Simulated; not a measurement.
# HoCe2BrO4, r2SCAN: a self-consistent calculation at fixed positions

Program: an electronic-structure code (development build), plane waves with its own PAW datasets. The cell is a known structure type with other elements put in, at an estimated volume. It was generated, and needn't be a real material.

## Input

Lengths are in Å, energies in eV and positions fractional. Keys for the starting density, mixing and convergence are left out.

```yaml
crystal:
  lattice:
    - [3.910186, 0.0, 0.0]
    - [0.0, 3.910186, 0.0]
    - [0.0, 0.0, 9.273574]
  atoms:
    - { symbol: Ho, position: [0.0, 0.0, 0.0] }
    - { symbol: Ce, position: [0.5, 0.5, 0.7282] }
    - { symbol: Ce, position: [0.5, 0.5, 0.2718] }
    - { symbol: Br, position: [0.0, 0.0, 0.5] }
    - { symbol: O, position: [0.5, 0.0, 0.853] }
    - { symbol: O, position: [0.0, 0.5, 0.853] }
    - { symbol: O, position: [0.5, 0.0, 0.147] }
    - { symbol: O, position: [0.0, 0.5, 0.147] }
kpoints:
  mp_grid: { grid: [5, 5, 2], shift: [0.5, 0.5, 0.0] }
magnetization:
  spin_polarized: false
scf:
  occupations: { method: fermi_dirac }
hamiltonian:
  pseudopotentials: { kind: paw }
  xc: r2scan
basis:
  ecutwfc: 500
```

## Result

- Free energy: -29590.5838 eV per cell, -3698.8230 eV per atom (its zero depends on the PAW datasets)
- Energy extrapolated to zero smearing: -29590.2251 eV per cell
- Valence electrons: 76
- k-points at the start of the run: 26 (the crystal's symmetry wasn't imposed)
- Spin: not polarised

Electrons near each atom are the smooth valence density's integral over a sphere (radii in Å: Ho 1.40, Ce 1.40, Br 1.40, O 0.95). The spheres may overlap, only waves up to 11 Å⁻¹ are summed, and the values aren't ionic charges.

| Atom | Electrons |
|---|---|
| Ho 1 | 18.93 |
| Ce 2 | 9.46 |
| Ce 3 | 9.46 |
| Br 4 | 6.12 |
| O 5 | 5.74 |
| O 6 | 5.74 |
| O 7 | 5.74 |
| O 8 | 5.74 |

Long-wave Fourier components of the smooth valence density, as its integral over the cell times exp(-iG·r), in electrons:

| h k l | d, Å | Re | Im |
|---|---|---|---|
| 0 0 1 | 9.274 | 24.8 | 0.00 |
| 0 0 2 | 4.637 | 0.90 | 0.00 |
| 0 1 0 | 3.910 | 6.90 | 0.00 |
| 1 0 0 | 3.910 | 6.90 | 0.00 |
| 0 1 1 | 3.603 | 13.0 | 0.00 |
| 0 1 -1 | 3.603 | 13.0 | 0.00 |
| 1 0 1 | 3.603 | 13.0 | 0.00 |
| 1 0 -1 | 3.603 | 13.0 | 0.00 |
| 0 0 3 | 3.091 | -2.80 | 0.00 |
| 0 1 2 | 2.989 | 25.2 | 0.00 |
| 0 1 -2 | 2.989 | 25.2 | 0.00 |
| 1 0 2 | 2.989 | 25.2 | 0.00 |
| 1 0 -2 | 2.989 | 25.2 | 0.00 |
| 1 1 0 | 2.765 | 5.85 | 0.00 |

This state isn't known to be the ground state.
